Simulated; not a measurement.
# Lu2Pb4, r2SCAN: a self-consistent calculation at fixed positions

Program: an electronic-structure code (development build), plane waves with its own PAW datasets. The cell is strained, with displaced atoms. It was generated, and needn't be a real material.

## Input

Lengths are in Å, energies in eV and positions fractional. Keys for the starting density, mixing and convergence are left out.

```yaml
crystal:
  lattice:
    - [0.004125, 7.620638, 0.002065]
    - [3.799809, 0.002062, -0.001808]
    - [1.904137, 1.904363, -6.715524]
  atoms:
    - { symbol: Lu, position: [0.995245, 0.022334, 0.989631] }
    - { symbol: Lu, position: [0.495856, 0.003574, 0.001186] }
    - { symbol: Pb, position: [0.165282, 0.338721, 0.336838] }
    - { symbol: Pb, position: [0.665515, 0.329763, 0.337167] }
    - { symbol: Pb, position: [0.32911, 0.671748, 0.668082] }
    - { symbol: Pb, position: [0.82505, 0.671766, 0.662178] }
kpoints:
  mp_grid: { grid: [3, 5, 3], shift: [0.0, 0.5, 0.0] }
magnetization:
  spin_polarized: false
scf:
  occupations: { method: fermi_dirac, width: 0.1059 }
  lower_state_search: "off"
hamiltonian:
  pseudopotentials: { kind: paw }
  xc: r2scan
basis:
  ecutwfc: 500
```

## Result

- Free energy: -77171.3982 eV per cell, -12861.8997 eV per atom (its zero depends on the PAW datasets)
- Energy extrapolated to zero smearing: -77171.3207 eV per cell
- Valence electrons: 106
- k-points at the start of the run: 23
- Spin: not polarised

Electrons near each atom are the smooth valence density's integral over a sphere (radii in Å: Lu 1.40, Pb 1.40). The spheres may overlap, only waves up to 11 Å⁻¹ are summed, and the values aren't ionic charges.

| Atom | Electrons |
|---|---|
| Lu 1 | 22.63 |
| Lu 2 | 22.63 |
| Pb 3 | 11.97 |
| Pb 4 | 11.98 |
| Pb 5 | 11.99 |
| Pb 6 | 11.98 |

Long-wave Fourier components of the smooth valence density, as its integral over the cell times exp(-iG·r), in electrons:

| h k l | d, Å | Re | Im |
|---|---|---|---|
| 1 0 0 | 7.332 | -0.27 | 0.24 |
| 0 0 1 | 6.715 | 20.4 | 1.47 |
| 1 0 1 | 5.802 | -0.06 | 0.92 |
| 1 0 -1 | 4.392 | -0.10 | -1.46 |
| 2 0 0 | 3.666 | 18.7 | 1.21 |
| 2 0 1 | 3.665 | 21.1 | 2.54 |
| 0 1 1 | 3.657 | 19.8 | -1.54 |
| 0 1 0 | 3.655 | 20.0 | -2.72 |
| 1 0 2 | 3.426 | 0.43 | 3.22 |
| 1 1 1 | 3.375 | 0.81 | -0.71 |
| 1 -1 0 | 3.372 | -0.49 | 2.55 |
| 0 0 2 | 3.358 | 20.5 | 2.32 |
| 1 1 0 | 3.179 | -0.10 | -1.77 |
| 1 -1 -1 | 3.179 | -0.06 | 0.52 |

This state isn't known to be the ground state.
